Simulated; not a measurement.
# CrCo, a composed functional: a self-consistent calculation at fixed positions

Program: an electronic-structure code (development build), plane waves with its own PAW datasets. The system is an isolated atom, molecule or cluster in a periodic box.

## Input

Lengths are in Å, energies in eV and positions fractional. Keys for the starting density, mixing and convergence are left out.

```yaml
crystal:
  lattice:
    - [9.761679, 0.0, 0.0]
    - [0.0, 13.430113, 0.0]
    - [0.0, 0.0, 12.103821]
  atoms:
    - { symbol: Cr, position: [0.507804845, 0.651308129, 0.605210633], spin: 6.0 }
    - { symbol: Co, position: [0.492195155, 0.348691871, 0.394789367], spin: 3.0 }
kpoints:
  mp_grid: { grid: [1, 1, 1], shift: [0.0, 0.0, 0.0] }
magnetization:
  spin_polarized: true
scf:
  occupations: { method: fermi_dirac, width: 0.0207 }
hamiltonian:
  pseudopotentials: { kind: paw }
  xc: { exchange: b88, correlation: lda }
basis:
  ecutwfc: 420
```

## Result

- Free energy: -8565.8281 eV per cell, -4282.9140 eV per atom (its zero depends on the PAW datasets)
- Energy extrapolated to zero smearing: -8565.8255 eV per cell
- Valence electrons: 31
- k-points at the start of the run: 1
- Spin: collinear
- Total spin moment of the cell: about 3.0 μB

Electrons near each atom are the smooth valence density's integral over a sphere (radii in Å: Cr 1.40, Co 1.39). The spheres may overlap, only waves up to 11 Å⁻¹ are summed, and the values aren't ionic charges. The spin moments are the program's own, from other spheres that don't overlap.

| Atom | Electrons | Spin moment, μB |
|---|---|---|
| Cr 1 | 12.76 | 5.59 |
| Co 2 | 15.75 | -2.81 |

Long-wave Fourier components of the smooth valence density, as its integral over the cell times exp(-iG·r), in electrons:

| h k l | d, Å | Re | Im |
|---|---|---|---|
| 0 1 0 | 13.430 | -17.6 | -2.53 |
| 0 0 1 | 12.104 | -23.8 | -1.92 |
| 1 0 0 | 9.762 | -29.7 | -0.15 |
| 0 1 1 | 8.991 | -1.18 | 3.09 |
| 0 1 -1 | 8.991 | 28.3 | 0.90 |
| 1 1 0 | 7.896 | 15.7 | 2.64 |
| 1 -1 0 | 7.896 | 18.1 | -2.46 |
| 1 0 1 | 7.598 | 22.0 | 2.05 |
| 1 0 -1 | 7.598 | 23.7 | -1.81 |
| 0 2 0 | 6.715 | -9.21 | 2.93 |
| 1 1 1 | 6.613 | 2.53 | -3.10 |
| 1 1 -1 | 6.613 | -26.8 | -1.05 |
| 1 -1 1 | 6.613 | -27.6 | 0.76 |
| 1 -1 -1 | 6.613 | -0.25 | 3.12 |

A later search on this cell and these settings reached a state 12 meV per atom lower, so the state above isn't the ground state.
